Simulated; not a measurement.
# PdCoN2, a composed functional: a self-consistent calculation at fixed positions

Program: an electronic-structure code (development build), plane waves with its own PAW datasets. The cell is a known structure type with other elements put in, then strained and with its atoms displaced. It was generated, and needn't be a real material.

## Input

Lengths are in Å, energies in eV and positions fractional. Keys for the starting density, mixing and convergence are left out.

```yaml
crystal:
  lattice:
    - [1.462495, 2.461518, -0.027687]
    - [-1.395502, 2.42284, 0.000944]
    - [-0.08231, -1.660464, 5.798339]
  atoms:
    - { symbol: Pd, position: [0.038734, 0.996043, 0.987074], spin: 1.0 }
    - { symbol: Co, position: [0.450926, 0.546661, 0.512523], spin: -3.0 }
    - { symbol: "N", position: [0.081865, 0.226534, 0.371081] }
    - { symbol: "N", position: [0.801435, 0.926218, 0.667346] }
kpoints:
  mp_grid: { grid: [7, 7, 3], shift: [0, 0, 0] }
magnetization:
  spin_polarized: true
scf:
  occupations: { method: fermi_dirac, width: 0.0208 }
hamiltonian:
  pseudopotentials: { kind: paw }
  xc:
    exchange: hjs_pbesol
    correlation: pbesol
    exx: { coeff: 0.179, omega: 0.272 }
basis:
  ecutwfc: 420
```

## Result

- Free energy: -12775.4286 eV per cell, -3193.8572 eV per atom (its zero depends on the PAW datasets)
- Energy extrapolated to zero smearing: -12775.4279 eV per cell
- Valence electrons: 45
- k-points at the start of the run: 74
- Spin: collinear
- Total spin moment of the cell: about -0.9 μB

Electrons near each atom are the smooth valence density's integral over a sphere (radii in Å: Pd 1.40, Co 1.39, N 1.02). The spheres may overlap, only waves up to 11 Å⁻¹ are summed, and the values aren't ionic charges. The spin moments are the program's own, from other spheres that don't overlap.

| Atom | Electrons | Spin moment, μB |
|---|---|---|
| Pd 1 | 17.48 | 0.00 |
| Co 2 | 18.95 | -0.49 |
| N 3 | 5.00 | -0.19 |
| N 4 | 5.08 | -0.10 |

Long-wave Fourier components of the smooth valence density, as its integral over the cell times exp(-iG·r), in electrons:

| h k l | d, Å | Re | Im |
|---|---|---|---|
| 0 0 1 | 5.788 | -4.95 | 3.13 |
| 0 0 2 | 2.894 | 21.4 | 0.37 |
| 1 0 0 | 2.462 | 1.96 | -4.42 |
| 1 1 -1 | 2.421 | 2.94 | -3.79 |
| 0 1 0 | 2.417 | 1.63 | 1.94 |
| 1 0 -1 | 2.413 | 20.3 | 1.76 |
| 1 1 0 | 2.344 | 18.4 | -1.62 |
| 0 1 -1 | 2.339 | 21.1 | -3.35 |
| 1 0 1 | 2.142 | 13.5 | -0.10 |
| 1 1 -2 | 2.138 | 13.6 | -1.79 |
| 0 1 1 | 2.136 | 13.7 | -0.20 |
| 1 0 -2 | 2.049 | -4.91 | -9.65 |
| 1 1 1 | 1.987 | -4.51 | 0.18 |
| 0 1 -2 | 1.984 | -5.79 | 1.12 |

This state isn't known to be the ground state.
